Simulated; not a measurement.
# Ge4Nd4In2, r2SCAN: a self-consistent calculation at fixed positions

Program: an electronic-structure code (development build), plane waves with its own PAW datasets. The cell is strained, with displaced atoms. It was generated, and needn't be a real material.

## Input

Lengths are in Å, energies in eV and positions fractional. Keys for the starting density, mixing and convergence are left out.

```yaml
crystal:
  lattice:
    - [7.235432, 0.144304, 0.026186]
    - [0.144304, 7.345275, 0.048598]
    - [0.015108, 0.028039, 4.401702]
  atoms:
    - { symbol: Ge, position: [0.349308, 0.879685, 0.070268] }
    - { symbol: Ge, position: [0.111574, 0.376272, 0.054602] }
    - { symbol: Ge, position: [0.607984, 0.094255, 0.988477] }
    - { symbol: Ge, position: [0.869811, 0.62799, 0.991983] }
    - { symbol: Nd, position: [0.190366, 0.666181, 0.536357] }
    - { symbol: Nd, position: [0.319714, 0.166739, 0.502369] }
    - { symbol: Nd, position: [0.825931, 0.345897, 0.500835] }
    - { symbol: Nd, position: [0.720056, 0.830332, 0.472661] }
    - { symbol: In, position: [0.984575, 0.014019, 0.987695] }
    - { symbol: In, position: [0.495947, 0.481137, 0.002355] }
kpoints:
  mp_grid: { grid: [3, 3, 4], shift: [0.0, 0.0, 0.0] }
magnetization:
  spin_polarized: false
scf:
  occupations: { method: fermi_dirac, width: 0.0687 }
hamiltonian:
  pseudopotentials: { kind: paw }
  xc: r2scan
basis:
  ecutwfc: 500
```

## Result

- Free energy: -57811.5881 eV per cell, -5781.1588 eV per atom (its zero depends on the PAW datasets)
- Energy extrapolated to zero smearing: -57811.1789 eV per cell
- Valence electrons: 138
- k-points at the start of the run: 19
- Spin: not polarised

Electrons near each atom are the smooth valence density's integral over a sphere (radii in Å: Ge 1.40, Nd 1.40, In 1.40). The spheres may overlap, only waves up to 11 Å⁻¹ are summed, and the values aren't ionic charges.

| Atom | Electrons |
|---|---|
| Ge 1 | 13.12 |
| Ge 2 | 13.17 |
| Ge 3 | 13.13 |
| Ge 4 | 13.20 |
| Nd 5 | 11.58 |
| Nd 6 | 11.56 |
| Nd 7 | 11.57 |
| Nd 8 | 11.61 |
| In 9 | 11.53 |
| In 10 | 11.47 |

Long-wave Fourier components of the smooth valence density, as its integral over the cell times exp(-iG·r), in electrons:

| h k l | d, Å | Re | Im |
|---|---|---|---|
| 0 1 0 | 7.340 | 0.96 | 0.11 |
| 1 0 0 | 7.231 | 3.63 | -0.05 |
| 1 1 0 | 5.256 | -14.3 | 1.44 |
| 1 -1 0 | 5.053 | -10.3 | -1.95 |
| 0 0 1 | 4.401 | 26.6 | -6.13 |
| 0 1 1 | 3.796 | 2.49 | -1.93 |
| 1 0 1 | 3.771 | -4.61 | 1.87 |
| 0 1 -1 | 3.754 | 1.50 | 0.68 |
| 1 0 -1 | 3.749 | 3.12 | -0.99 |
| 0 2 0 | 3.670 | 6.58 | 1.69 |
| 2 0 0 | 3.615 | -5.78 | 6.34 |
| 1 1 1 | 3.398 | -5.15 | 5.11 |
| 1 1 -1 | 3.352 | 7.26 | -4.65 |
| 1 2 0 | 3.326 | 1.09 | 3.96 |

This state isn't known to be the ground state.
